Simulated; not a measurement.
# K2CrF5, r2SCAN with spin-orbit coupling: a self-consistent calculation at fixed positions

Program: an electronic-structure code (development build), plane waves with its own PAW datasets. The cell is a known structure type with other elements put in, at an estimated volume. It was generated, and needn't be a real material.

## Input

Lengths are in Å, energies in eV and positions fractional. Keys for the starting density, mixing and convergence are left out.

```yaml
crystal:
  lattice:
    - [5.8702, 0.0, 0.0]
    - [0.0, 5.8702, 0.0]
    - [0.0, 0.0, 3.640213]
  atoms:
    - { symbol: K, position: [0.0, 0.5, 0.5] }
    - { symbol: K, position: [0.5, 0.0, 0.5] }
    - { symbol: Cr, position: [0.0, 0.0, 0.0], spin: 3, spin_axis: [1.0, 0.0, 0.0] }
    - { symbol: F, position: [0.0, 0.0, 0.5] }
    - { symbol: F, position: [0.219, 0.219, 0.0] }
    - { symbol: F, position: [0.781, 0.219, 0.0] }
    - { symbol: F, position: [0.781, 0.781, 0.0] }
    - { symbol: F, position: [0.219, 0.781, 0.0] }
kpoints:
  mp_grid: { grid: [3, 3, 5], shift: [0.0, 0.0, 0.5] }
magnetization:
  noncollinear: true
  spin_orbit: true
scf:
  occupations: { method: methfessel_paxton, width: 0.0336 }
hamiltonian:
  pseudopotentials: { kind: paw_fr }
  xc: r2scan
basis:
  ecutwfc: 500
```

## Result

- Free energy: -10524.3232 eV per cell, -1315.5404 eV per atom (its zero depends on the PAW datasets)
- Energy extrapolated to zero smearing: -10524.3232 eV per cell
- Valence electrons: 67
- k-points at the start of the run: 12
- Spin: spinor wavefunctions
- Total spin moment of the cell: about (3.0, 0.0, 0.0) μB

Electrons near each atom are the smooth valence density's integral over a sphere (radii in Å: K 1.40, Cr 1.40, F 0.96). The spheres may overlap, only waves up to 11 Å⁻¹ are summed, and the values aren't ionic charges. The spin moments are the program's own, under a smooth weight round each atom that overlaps its neighbours', so an atom can show some of a neighbour's spin and they needn't add up to the total.

| Atom | Electrons | Spin moment (x, y, z), μB |
|---|---|---|
| K 1 | 7.84 | 0.00, 0.00, 0.00 |
| K 2 | 7.84 | 0.00, 0.00, 0.00 |
| Cr 3 | 15.54 | 2.55, 0.00, 0.00 |
| F 4 | 6.88 | 0.47, 0.00, 0.00 |
| F 5 | 6.79 | 0.24, 0.00, 0.00 |
| F 6 | 6.79 | 0.24, 0.00, 0.00 |
| F 7 | 6.79 | 0.24, 0.00, 0.00 |
| F 8 | 6.79 | 0.24, 0.00, 0.00 |

Long-wave Fourier components of the smooth valence density, as the integral over the cell of the density times exp(-iG·r), in electrons:

| h k l | d, Å | Re | Im |
|---|---|---|---|
| 0 1 0 | 5.870 | 23.9 | 0.00 |
| 1 0 0 | 5.870 | 23.9 | 0.00 |
| 1 1 0 | 4.151 | 5.24 | 0.00 |
| 1 -1 0 | 4.151 | 5.24 | 0.00 |
| 0 0 1 | 3.640 | 16.8 | 0.00 |
| 0 1 1 | 3.094 | 8.14 | 0.00 |
| 0 1 -1 | 3.094 | 8.14 | 0.00 |
| 1 0 1 | 3.094 | 8.14 | 0.00 |
| 1 0 -1 | 3.094 | 8.14 | 0.00 |
| 0 2 0 | 2.935 | 4.16 | 0.00 |
| 2 0 0 | 2.935 | 4.16 | 0.00 |
| 1 1 1 | 2.737 | 13.6 | 0.00 |
| 1 1 -1 | 2.737 | 13.6 | 0.00 |
| 1 -1 1 | 2.737 | 13.6 | 0.00 |

This state isn't known to be the ground state.
